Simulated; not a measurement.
# Si2HoCr2, PBE: a self-consistent calculation at fixed positions

Program: an electronic-structure code (development build), plane waves with its own PAW datasets. The cell is strained, with displaced atoms. It was generated, and needn't be a real material.

## Input

Lengths are in Å, energies in eV and positions fractional. Keys for the starting density, mixing and convergence are left out.

```yaml
crystal:
  lattice:
    - [-0.044575, 3.96662, 0.03781]
    - [3.866355, -0.044575, -0.049223]
    - [1.977937, 1.909521, -5.501574]
  atoms:
    - { symbol: Si, position: [0.390752, 0.37619, 0.22798] }
    - { symbol: Si, position: [0.624371, 0.629084, 0.772668] }
    - { symbol: Ho, position: [0.992244, 0.011517, 0.999268] }
    - { symbol: Cr, position: [0.745791, 0.254543, 0.511011] }
    - { symbol: Cr, position: [0.247816, 0.740983, 0.508668] }
kpoints:
  mp_grid: { grid: [5, 5, 4], shift: [0.0, 0.0, 0.0] }
magnetization:
  spin_polarized: false
scf:
  occupations: { method: fermi_dirac }
  lower_state_search: "off"
hamiltonian:
  pseudopotentials: { kind: paw }
  xc: pbe
basis:
  ecutwfc: 420
```

## Result

- Free energy: -19345.7457 eV per cell, -3869.1491 eV per atom (its zero depends on the PAW datasets)
- Energy extrapolated to zero smearing: -19345.3403 eV per cell
- Valence electrons: 57
- k-points at the start of the run: 51
- Spin: not polarised

Electrons near each atom are the smooth valence density's integral over a sphere (radii in Å: Si 1.40, Ho 1.40, Cr 1.40). The spheres may overlap, only waves up to 11 Å⁻¹ are summed, and the values aren't ionic charges.

| Atom | Electrons |
|---|---|
| Si 1 | 3.60 |
| Si 2 | 3.71 |
| Ho 3 | 18.97 |
| Cr 4 | 13.48 |
| Cr 5 | 13.48 |

Long-wave Fourier components of the smooth valence density, as its integral over the cell times exp(-iG·r), in electrons:

| h k l | d, Å | Re | Im |
|---|---|---|---|
| 0 0 1 | 5.494 | -5.74 | 1.61 |
| 1 0 0 | 3.752 | 12.7 | 0.90 |
| 1 0 1 | 3.708 | 12.7 | 0.96 |
| 0 1 1 | 3.674 | 13.6 | -1.05 |
| 0 1 0 | 3.618 | 11.9 | -1.07 |
| 1 -1 0 | 2.799 | -3.25 | 1.40 |
| 0 0 2 | 2.747 | 28.4 | -2.05 |
| 1 1 1 | 2.737 | -3.24 | 0.13 |
| 1 0 -1 | 2.716 | 13.8 | 0.53 |
| 0 1 2 | 2.692 | 12.3 | -0.70 |
| 1 0 2 | 2.666 | 13.4 | 0.66 |
| 0 1 -1 | 2.626 | 13.7 | -0.92 |
| 1 -1 -1 | 2.526 | 28.4 | 2.49 |
| 1 -1 1 | 2.464 | 27.6 | 0.56 |

This state isn't known to be the ground state.
